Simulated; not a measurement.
# Ba2Ti2S6, r2SCAN: a self-consistent calculation at fixed positions

Program: an electronic-structure code (development build), plane waves with its own PAW datasets. The cell is a known structure type with other elements put in, at an estimated volume. It was generated, and needn't be a real material.

## Input

Lengths are in Å, energies in eV and positions fractional. Keys for the starting density, mixing and convergence are left out.

```yaml
crystal:
  lattice:
    - [-4.53744192, 0.0, 0.0]
    - [0.0, -6.46430944, 6.48642301]
    - [0.0, 3.23215472, 3.2432115]
  atoms:
    - { symbol: Ba, position: [0.0, 0.0, 0.0] }
    - { symbol: Ba, position: [0.0, 0.5, 0.0] }
    - { symbol: Ti, position: [0.5, 0.25715, 0.5143] }
    - { symbol: Ti, position: [0.5, 0.75715, 0.5143] }
    - { symbol: S, position: [0.0, 0.2445, 0.489] }
    - { symbol: S, position: [0.0, 0.7445, 0.489] }
    - { symbol: S, position: [0.5, 0.496115, 0.50443] }
    - { symbol: S, position: [0.5, 0.996115, 0.50443] }
    - { symbol: S, position: [0.5, 0.252215, 0.99223] }
    - { symbol: S, position: [0.5, 0.752215, 0.99223] }
kpoints:
  mp_grid: { grid: [4, 2, 4], shift: [0.0, 0.0, 0.0] }
magnetization:
  spin_polarized: false
scf:
  occupations: { method: fermi_dirac }
hamiltonian:
  pseudopotentials: { kind: paw }
  xc: r2scan
basis:
  ecutwfc: 500
```

## Result

- Free energy: -22389.7063 eV per cell, -2238.9706 eV per atom (its zero depends on the PAW datasets)
- Energy extrapolated to zero smearing: -22389.6662 eV per cell
- Valence electrons: 80
- k-points at the start of the run: 18
- Spin: not polarised

Electrons near each atom are the smooth valence density's integral over a sphere (radii in Å: Ba 1.40, Ti 1.40, S 1.32). The spheres may overlap, only waves up to 11 Å⁻¹ are summed, and the values aren't ionic charges.

| Atom | Electrons |
|---|---|
| Ba 1 | 7.39 |
| Ba 2 | 7.39 |
| Ti 3 | 11.65 |
| Ti 4 | 11.65 |
| S 5 | 5.60 |
| S 6 | 5.60 |
| S 7 | 5.61 |
| S 8 | 5.61 |
| S 9 | 5.61 |
| S 10 | 5.61 |

Long-wave Fourier components of the smooth valence density, as its integral over the cell times exp(-iG·r), in electrons:

| h k l | d, Å | Re | Im |
|---|---|---|---|
| 0 2 0 | 4.579 | -15.2 | 1.79 |
| 0 0 1 | 4.579 | -15.2 | 1.79 |
| 1 0 0 | 4.537 | -15.3 | 0.00 |
| 0 2 1 | 3.243 | 16.7 | -2.30 |
| 0 2 -1 | 3.232 | 17.0 | 0.00 |
| 1 2 0 | 3.223 | 16.9 | -2.31 |
| 1 -2 0 | 3.223 | 16.9 | 2.31 |
| 1 0 1 | 3.223 | 16.9 | -2.31 |
| 1 0 -1 | 3.223 | 16.9 | 2.31 |
| 1 2 1 | 2.639 | 4.93 | 3.20 |
| 1 -2 -1 | 2.639 | 4.93 | -3.20 |
| 1 2 -1 | 2.632 | 4.66 | 0.00 |
| 1 -2 1 | 2.632 | 4.66 | 0.00 |
| 0 4 0 | 2.289 | 22.8 | -1.45 |

This state isn't known to be the ground state.
